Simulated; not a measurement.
# I2O4Lu2Bi2, r2SCAN with spin-orbit coupling: a self-consistent calculation at fixed positions

Program: an electronic-structure code (development build), plane waves with its own PAW datasets. The cell is a known structure type with other elements put in, then strained and with its atoms displaced. It was generated, and needn't be a real material.

## Input

Lengths are in Å, energies in eV and positions fractional. Keys for the starting density, mixing and convergence are left out.

```yaml
crystal:
  lattice:
    - [5.919222, 0.003057, 0.064844]
    - [2.956088, -6.82578, 0.010324]
    - [-0.063342, -0.018732, -5.761199]
  atoms:
    - { symbol: I, position: [0.735735, 0.513782, 0.76184] }
    - { symbol: I, position: [0.26008, 0.490516, 0.257862] }
    - { symbol: O, position: [0.253806, 0.988808, 0.99632] }
    - { symbol: O, position: [0.766717, 0.002016, 0.496853] }
    - { symbol: O, position: [0.756437, 0.007013, 0.000761] }
    - { symbol: O, position: [0.248486, 0.008885, 0.50343] }
    - { symbol: Lu, position: [0.42618, 0.190301, 0.753261] }
    - { symbol: Lu, position: [0.601879, 0.805424, 0.254053] }
    - { symbol: Bi, position: [0.078377, 0.843604, 0.76302] }
    - { symbol: Bi, position: [0.937491, 0.145553, 0.256318] }
kpoints:
  mp_grid: { grid: [4, 3, 3], shift: [0.5, 0.5, 0.0] }
magnetization:
  noncollinear: true
  spin_orbit: true
scf:
  occupations: { method: fermi_dirac }
hamiltonian:
  pseudopotentials: { kind: paw_fr }
  xc: r2scan
basis:
  ecutwfc: 500
```

## Result

- Free energy: -71504.0447 eV per cell, -7150.4045 eV per atom (its zero depends on the PAW datasets)
- Energy extrapolated to zero smearing: -71503.9570 eV per cell
- Valence electrons: 138
- k-points at the start of the run: 18
- Spin: spinor wavefunctions, with every site's spin moment under 0.01 μB

Electrons near each atom are the smooth valence density's integral over a sphere (radii in Å: I 1.40, O 0.95, Lu 1.40, Bi 1.40). The spheres may overlap, only waves up to 11 Å⁻¹ are summed, and the values aren't ionic charges.

| Atom | Electrons |
|---|---|
| I 1 | 15.10 |
| I 2 | 15.09 |
| O 3 | 5.65 |
| O 4 | 5.66 |
| O 5 | 5.66 |
| O 6 | 5.64 |
| Lu 7 | 22.58 |
| Lu 8 | 22.54 |
| Bi 9 | 12.79 |
| Bi 10 | 12.81 |

Long-wave Fourier components of the smooth valence density, as its integral over the cell times exp(-iG·r), in electrons:

| h k l | d, Å | Re | Im |
|---|---|---|---|
| 0 1 0 | 6.827 | 23.8 | 0.89 |
| 0 0 1 | 5.760 | 0.76 | 0.08 |
| 1 0 0 | 5.432 | -16.6 | 2.08 |
| 1 1 0 | 5.428 | -12.0 | 2.17 |
| 0 1 1 | 4.417 | 18.3 | 0.90 |
| 0 1 -1 | 4.388 | -18.6 | 0.76 |
| 1 0 -1 | 3.997 | -4.83 | 3.16 |
| 1 1 -1 | 3.986 | 9.24 | -2.29 |
| 1 1 1 | 3.916 | -7.62 | 1.49 |
| 1 0 1 | 3.908 | 4.54 | -2.01 |
| 1 -1 0 | 3.610 | 13.8 | -0.92 |
| 1 2 0 | 3.606 | 15.7 | -0.66 |
| 0 2 0 | 3.414 | 8.53 | -2.15 |
| 1 -1 -1 | 3.084 | -71.8 | 1.31 |

This state isn't known to be the ground state.
